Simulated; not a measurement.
# I2C6N2H4, a composed functional: a self-consistent calculation at fixed positions

Program: an electronic-structure code (development build), plane waves with its own PAW datasets. The cell is a known structure type with other elements put in, at an estimated volume, with no exact symmetry. It was generated, and needn't be a real material.

## Input

Lengths are in Å, energies in eV and positions fractional. Keys for the starting density, mixing and convergence are left out.

```yaml
crystal:
  lattice:
    - [4.13330072, 0.03264816, -0.04659926]
    - [-0.36498008, 7.12730047, -0.04364234]
    - [-1.38030873, -3.11627531, 6.79275682]
  atoms:
    - { symbol: I, position: [0.844492, 0.291865, 0.68423] }
    - { symbol: I, position: [0.18982, 0.705215, 0.336995] }
    - { symbol: C, position: [0.951623, 0.436582, 0.533244] }
    - { symbol: C, position: [0.023638, 0.556524, 0.446058] }
    - { symbol: "N", position: [0.627768, 0.092437, 0.897671] }
    - { symbol: "N", position: [0.40099, 0.922862, 0.123956] }
    - { symbol: C, position: [0.611767, 0.892204, 0.848698] }
    - { symbol: C, position: [0.397594, 0.112219, 0.165487] }
    - { symbol: H, position: [0.687806, 0.768356, 0.727999] }
    - { symbol: H, position: [0.320439, 0.216747, 0.26975] }
    - { symbol: C, position: [0.510035, 0.809044, 0.964511] }
    - { symbol: C, position: [0.509828, 0.189605, 0.027947] }
    - { symbol: H, position: [0.503069, 0.658213, 0.910278] }
    - { symbol: H, position: [0.528163, 0.345861, 0.072982] }
kpoints:
  mp_grid: { grid: [5, 3, 3], shift: [0.5, 0.0, 0.0] }
magnetization:
  spin_polarized: false
scf:
  occupations: { method: methfessel_paxton, width: 0.0677 }
  lower_state_search: "off"
hamiltonian:
  pseudopotentials: { kind: paw }
  xc:
    exchange: { pbe: { weight: 1.0, kappa: 0.745, mu: 0.149 } }
    correlation: lyp
basis:
  ecutwfc: 420
```

## Result

- Free energy: -17181.6498 eV per cell, -1227.2607 eV per atom (its zero depends on the PAW datasets)
- Energy extrapolated to zero smearing: -17181.6498 eV per cell
- Valence electrons: 72
- k-points at the start of the run: 23
- Spin: not polarised

Electrons near each atom are the smooth valence density's integral over a sphere (radii in Å: I 1.40, C 1.06, N 1.02, H 0.66). The spheres may overlap, only waves up to 11 Å⁻¹ are summed, and the values aren't ionic charges.

| Atom | Electrons |
|---|---|
| I 1 | 15.24 |
| I 2 | 15.46 |
| C 3 | 4.20 |
| C 4 | 4.39 |
| N 5 | 5.87 |
| N 6 | 5.63 |
| C 7 | 4.98 |
| C 8 | 5.04 |
| H 9 | 0.86 |
| H 10 | 1.05 |
| C 11 | 5.06 |
| C 12 | 5.33 |
| H 13 | 1.03 |
| H 14 | 0.98 |

Long-wave Fourier components of the smooth valence density, as the integral over the cell of the density times exp(-iG·r), in electrons:

| h k l | d, Å | Re | Im |
|---|---|---|---|
| 0 0 1 | 6.756 | -1.70 | 0.08 |
| 0 1 0 | 6.462 | 0.52 | -0.61 |
| 0 1 -1 | 6.143 | -1.04 | -1.57 |
| 1 0 0 | 4.016 | -1.28 | 0.39 |
| 0 1 1 | 3.916 | 34.6 | -1.81 |
| 1 0 -1 | 3.871 | 2.70 | 0.07 |
| 0 1 -2 | 3.704 | 21.0 | 3.13 |
| 1 -1 0 | 3.641 | -36.6 | 2.65 |
| 0 2 -1 | 3.558 | 16.3 | 2.11 |
| 1 1 -1 | 3.495 | -20.9 | 0.82 |
| 0 0 2 | 3.378 | -5.13 | 2.62 |
| 1 -1 1 | 3.242 | -4.27 | 0.63 |
| 0 2 0 | 3.231 | -15.9 | -0.65 |
| 1 1 0 | 3.220 | 1.88 | -1.34 |

This state isn't known to be the ground state.
